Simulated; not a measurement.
# Ag4Be8, a composed functional: a self-consistent calculation at fixed positions

Program: an electronic-structure code (development build), plane waves with its own PAW datasets. The cell is disordered. It was generated, and needn't be a real material.

## Input

Lengths are in Å, energies in eV and positions fractional. Keys for the starting density, mixing and convergence are left out.

```yaml
crystal:
  lattice:
    - [5.228171, 0.582648, -0.233502]
    - [0.110693, 6.068063, -0.554261]
    - [-0.042243, 0.259825, 4.404797]
  atoms:
    - { symbol: Ag, position: [0.026194, 0.022004, 0.640588] }
    - { symbol: Ag, position: [0.263416, 0.349716, 0.466084] }
    - { symbol: Ag, position: [0.396022, 0.015756, 0.080976] }
    - { symbol: Ag, position: [0.966168, 0.413192, 0.945317] }
    - { symbol: Be, position: [0.901016, 0.627479, 0.399519] }
    - { symbol: Be, position: [0.612332, 0.689838, 0.856537] }
    - { symbol: Be, position: [0.377845, 0.648216, 0.208679] }
    - { symbol: Be, position: [0.534007, 0.342699, 0.910937] }
    - { symbol: Be, position: [0.584183, 0.993448, 0.605312] }
    - { symbol: Be, position: [0.895465, 0.868968, 0.083824] }
    - { symbol: Be, position: [0.714811, 0.298737, 0.43482] }
    - { symbol: Be, position: [0.228207, 0.671029, 0.774014] }
kpoints:
  mp_grid: { grid: [4, 3, 4], shift: [0.5, 0.5, 0.5] }
magnetization:
  spin_polarized: false
scf:
  occupations: { method: gaussian, width: 0.0701 }
  lower_state_search: "off"
hamiltonian:
  pseudopotentials: { kind: paw }
  xc: { exchange: r2scan, correlation: pbesol }
basis:
  ecutwfc: 500
```

## Result

- Free energy: -31194.2296 eV per cell, -2599.5191 eV per atom (its zero depends on the PAW datasets)
- Energy extrapolated to zero smearing: -31194.2242 eV per cell
- Valence electrons: 92
- k-points at the start of the run: 24
- Spin: not polarised

Electrons near each atom are the smooth valence density's integral over a sphere (radii in Å: Ag 1.40, Be 1.31). The spheres may overlap, only waves up to 11 Å⁻¹ are summed, and the values aren't ionic charges.

| Atom | Electrons |
|---|---|
| Ag 1 | 18.40 |
| Ag 2 | 18.52 |
| Ag 3 | 18.40 |
| Ag 4 | 18.38 |
| Be 5 | 1.95 |
| Be 6 | 2.27 |
| Be 7 | 2.02 |
| Be 8 | 2.07 |
| Be 9 | 2.01 |
| Be 10 | 1.87 |
| Be 11 | 1.94 |
| Be 12 | 2.26 |

Long-wave Fourier components of the smooth valence density, as its integral over the cell times exp(-iG·r), in electrons:

| h k l | d, Å | Re | Im |
|---|---|---|---|
| 0 1 0 | 6.039 | 7.28 | -23.1 |
| 1 0 0 | 5.215 | 15.3 | -23.0 |
| 0 0 1 | 4.406 | 3.47 | 7.01 |
| 1 1 0 | 4.230 | -19.5 | -11.2 |
| 1 -1 0 | 3.713 | 1.99 | 1.75 |
| 0 1 -1 | 3.605 | -1.04 | 3.41 |
| 0 1 1 | 3.516 | 0.65 | 7.16 |
| 1 0 -1 | 3.440 | 1.01 | -9.81 |
| 1 0 1 | 3.296 | -10.6 | 28.2 |
| 1 1 -1 | 3.137 | -20.3 | -33.8 |
| 0 2 0 | 3.019 | 25.4 | 16.8 |
| 1 1 1 | 2.973 | -11.1 | -6.14 |
| 1 -1 -1 | 2.860 | -30.8 | -16.6 |
| 1 -1 1 | 2.819 | -38.7 | -1.74 |

This state isn't known to be the ground state.
